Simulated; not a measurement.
# PuSb, PBE +U with spin-orbit coupling: a self-consistent calculation at fixed positions

Program: an electronic-structure code (development build), plane waves with its own PAW datasets. The cell is a known structure type with other elements put in, at an estimated volume. It was generated, and needn't be a real material.

## Input

Lengths are in Å, energies in eV and positions fractional. Keys for the starting density, mixing and convergence are left out.

```yaml
crystal:
  lattice:
    - [0.0, 3.17485032, 3.17485032]
    - [3.17485032, 0.0, 3.17485032]
    - [3.17485032, 3.17485032, 0.0]
  atoms:
    - { symbol: Pu, position: [0.0, 0.0, 0.0] }
    - { symbol: Sb, position: [0.5, 0.5, 0.5] }
kpoints:
  mp_grid: { grid: [5, 5, 5], shift: [0.0, 0.0, 0.0] }
magnetization:
  noncollinear: true
  spin_orbit: true
scf:
  occupations: { method: gaussian, width: 0.0135 }
hamiltonian:
  pseudopotentials: { kind: paw_fr }
  xc: pbe
  hubbard:
    projectors: all-electron-ortho-atomic
    sites: [{ species: Pu, l: f, u_eff: 7.16 }]
basis:
  ecutwfc: 420
```

## Result

- Free energy: -21654.4238 eV per cell, -10827.2119 eV per atom (its zero depends on the PAW datasets)
- Energy extrapolated to zero smearing: -21654.4236 eV per cell
- Valence electrons: 31
- k-points at the start of the run: 63 (the crystal's symmetry wasn't imposed)
- Spin: spinor wavefunctions, with every site's spin moment under 0.01 μB

Electrons near each atom are the smooth valence density's integral over a sphere (radii in Å: Pu 1.40, Sb 1.40). The spheres may overlap, only waves up to 11 Å⁻¹ are summed, and the values aren't ionic charges.

| Atom | Electrons |
|---|---|
| Pu 1 | 13.30 |
| Sb 2 | 13.26 |

Eigenvalues of the Hubbard occupation matrices (spin and orbital together):

- Pu 1 5f: 0.00 0.00 0.00 0.00 0.00 0.00 0.01 0.01 0.87 0.87 0.93 0.93 0.98 0.98

Long-wave Fourier components of the smooth valence density, as the integral over the cell of the density times exp(-iG·r), in electrons:

| h k l | d, Å | Re | Im |
|---|---|---|---|
| 0 1 0 | 3.666 | -0.98 | 0.00 |
| 1 0 0 | 3.666 | -0.98 | 0.00 |
| 0 0 1 | 3.666 | -0.98 | 0.00 |
| 1 1 1 | 3.666 | -0.98 | 0.00 |
| 0 1 1 | 3.175 | 17.4 | 0.00 |
| 1 0 1 | 3.175 | 17.4 | 0.00 |
| 1 1 0 | 3.175 | 17.4 | 0.00 |
| 0 1 -1 | 2.245 | 11.4 | 0.00 |
| 1 0 -1 | 2.245 | 11.4 | 0.00 |
| 1 2 1 | 2.245 | 11.4 | 0.00 |
| 1 -1 0 | 2.245 | 11.4 | 0.00 |
| 2 1 1 | 2.245 | 11.4 | 0.00 |
| 1 1 2 | 2.245 | 11.4 | 0.00 |
| 1 2 0 | 1.915 | -2.19 | 0.00 |

This state isn't known to be the ground state. An open f shell has many self-consistent states, and a run often ends in a higher one.
